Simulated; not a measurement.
# CoO5, r2SCAN: a self-consistent calculation at fixed positions

Program: an electronic-structure code (development build), plane waves with its own PAW datasets. The system is an isolated atom, molecule or cluster in a periodic box.

## Input

Lengths are in Å, energies in eV and positions fractional. Keys for the starting density, mixing and convergence are left out.

```yaml
crystal:
  lattice:
    - [13.168124, 0.0, 0.0]
    - [0.0, 13.067113, 0.0]
    - [0.0, 0.0, 13.1435]
  atoms:
    - { symbol: Co, position: [0.506653993, 0.499349486, 0.52053335] }
    - { symbol: O, position: [0.600337142, 0.402752311, 0.561832259] }
    - { symbol: O, position: [0.399662858, 0.523622675, 0.599588383] }
    - { symbol: O, position: [0.520808034, 0.56524529, 0.400411617] }
    - { symbol: O, position: [0.43760614, 0.402853145, 0.457311714] }
    - { symbol: O, position: [0.574411501, 0.597247689, 0.586115683] }
kpoints:
  mp_grid: { grid: [1, 1, 1], shift: [0.0, 0.0, 0.0] }
magnetization:
  spin_polarized: false
scf:
  occupations: { method: cold, width: 0.0687 }
  lower_state_search: "off"
hamiltonian:
  pseudopotentials: { kind: paw }
  xc: r2scan
basis:
  ecutwfc: 500
```

## Result

- Free energy: -7952.8510 eV per cell, -1325.4752 eV per atom (its zero depends on the PAW datasets)
- Energy extrapolated to zero smearing: -7952.8295 eV per cell
- Valence electrons: 47
- k-points at the start of the run: 1
- Spin: not polarised

Electrons near each atom are the smooth valence density's integral over a sphere (radii in Å: Co 1.39, O 0.95). The spheres may overlap, only waves up to 11 Å⁻¹ are summed, and the values aren't ionic charges.

| Atom | Electrons |
|---|---|
| Co 1 | 18.39 |
| O 2 | 5.27 |
| O 3 | 5.31 |
| O 4 | 5.29 |
| O 5 | 5.30 |
| O 6 | 5.28 |

Long-wave Fourier components of the smooth valence density, as its integral over the cell times exp(-iG·r), in electrons:

| h k l | d, Å | Re | Im |
|---|---|---|---|
| 1 0 0 | 13.168 | -42.6 | 1.87 |
| 0 0 1 | 13.143 | -42.2 | 5.84 |
| 0 1 0 | 13.067 | -42.3 | -0.23 |
| 1 0 1 | 9.303 | 37.5 | -6.26 |
| 1 0 -1 | 9.303 | 39.3 | 2.69 |
| 1 1 0 | 9.275 | 37.9 | -1.24 |
| 1 -1 0 | 9.275 | 39.1 | -0.99 |
| 0 1 1 | 9.267 | 37.5 | -4.37 |
| 0 1 -1 | 9.267 | 38.5 | 6.25 |
| 1 1 1 | 7.578 | -33.5 | 5.46 |
| 1 1 -1 | 7.578 | -34.9 | -4.26 |
| 1 -1 1 | 7.578 | -35.3 | 5.01 |
| 1 -1 -1 | 7.578 | -35.2 | -1.63 |
| 2 0 0 | 6.584 | 31.5 | -3.30 |

This state isn't known to be the ground state.
